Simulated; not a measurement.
# O6Cl2Be4B2, a composed functional: a self-consistent calculation at fixed positions

Program: an electronic-structure code (development build), plane waves with its own PAW datasets. The cell is a known structure type with other elements put in, then strained and with its atoms displaced. It was generated, and needn't be a real material.

## Input

Lengths are in Å, energies in eV and positions fractional. Keys for the starting density, mixing and convergence are left out.

```yaml
crystal:
  lattice:
    - [4.087059, 2.359361, 0.006942]
    - [4.092925, -2.369521, 0.021314]
    - [2.688239, 0.023544, -8.846269]
  atoms:
    - { symbol: O, position: [0.065891, 0.95472, 0.248091] }
    - { symbol: O, position: [0.953479, 0.099828, 0.741651] }
    - { symbol: Cl, position: [0.482166, 0.02999, 0.996687] }
    - { symbol: Cl, position: [0.005627, 0.506437, 0.492765] }
    - { symbol: Be, position: [0.44667, 0.90274, 0.202769] }
    - { symbol: Be, position: [0.078473, 0.563386, 0.324527] }
    - { symbol: Be, position: [0.566534, 0.092261, 0.825368] }
    - { symbol: Be, position: [0.951301, 0.437848, 0.676539] }
    - { symbol: B, position: [0.77224, 0.246753, 0.227991] }
    - { symbol: B, position: [0.196263, 0.76843, 0.744739] }
    - { symbol: O, position: [0.574288, 0.724534, 0.757262] }
    - { symbol: O, position: [0.245337, 0.427011, 0.745274] }
    - { symbol: O, position: [0.385722, 0.32256, 0.234808] }
    - { symbol: O, position: [0.77133, 0.544703, 0.243496] }
kpoints:
  mp_grid: { grid: [5, 5, 2], shift: [0.5, 0.0, 0.0] }
magnetization:
  spin_polarized: false
scf:
  occupations: { method: methfessel_paxton, width: 0.1446 }
  lower_state_search: "off"
hamiltonian:
  pseudopotentials: { kind: paw }
  xc: { exchange: { slater: 0.64, rpw86: 0.36 }, correlation: pbe }
basis:
  ecutwfc: 420
```

## Result

- Free energy: -6102.8067 eV per cell, -435.9148 eV per atom (its zero depends on the PAW datasets)
- Energy extrapolated to zero smearing: -6102.8067 eV per cell
- Valence electrons: 64
- k-points at the start of the run: 26
- Spin: not polarised

Electrons near each atom are the smooth valence density's integral over a sphere (radii in Å: O 0.95, Cl 1.28, Be 1.31, B 1.15). The spheres may overlap, only waves up to 11 Å⁻¹ are summed, and the values aren't ionic charges.

| Atom | Electrons |
|---|---|
| O 1 | 5.87 |
| O 2 | 5.88 |
| Cl 3 | 6.63 |
| Cl 4 | 6.75 |
| Be 5 | 3.54 |
| Be 6 | 4.94 |
| Be 7 | 3.89 |
| Be 8 | 4.89 |
| B 9 | 4.09 |
| B 10 | 3.78 |
| O 11 | 5.63 |
| O 12 | 5.80 |
| O 13 | 5.73 |
| O 14 | 5.83 |

Long-wave Fourier components of the smooth valence density, as its integral over the cell times exp(-iG·r), in electrons:

| h k l | d, Å | Re | Im |
|---|---|---|---|
| 0 0 1 | 8.855 | 0.72 | -0.17 |
| 0 0 2 | 4.428 | -27.6 | -1.55 |
| 0 1 0 | 4.056 | -3.77 | -2.68 |
| 1 0 0 | 4.041 | 2.72 | -2.43 |
| 1 1 1 | 4.037 | 0.98 | -0.77 |
| 1 1 0 | 3.917 | -5.93 | -1.43 |
| 1 0 1 | 3.910 | -8.61 | -0.98 |
| 0 1 1 | 3.906 | 6.81 | 0.21 |
| 0 1 -1 | 3.502 | 12.0 | -2.55 |
| 1 0 -1 | 3.480 | -12.8 | 1.08 |
| 1 1 2 | 3.470 | -12.9 | 1.79 |
| 1 1 -1 | 3.253 | -1.15 | 0.74 |
| 1 0 2 | 3.243 | -2.59 | 0.64 |
| 0 1 2 | 3.231 | 1.41 | 1.41 |

This state isn't known to be the ground state.
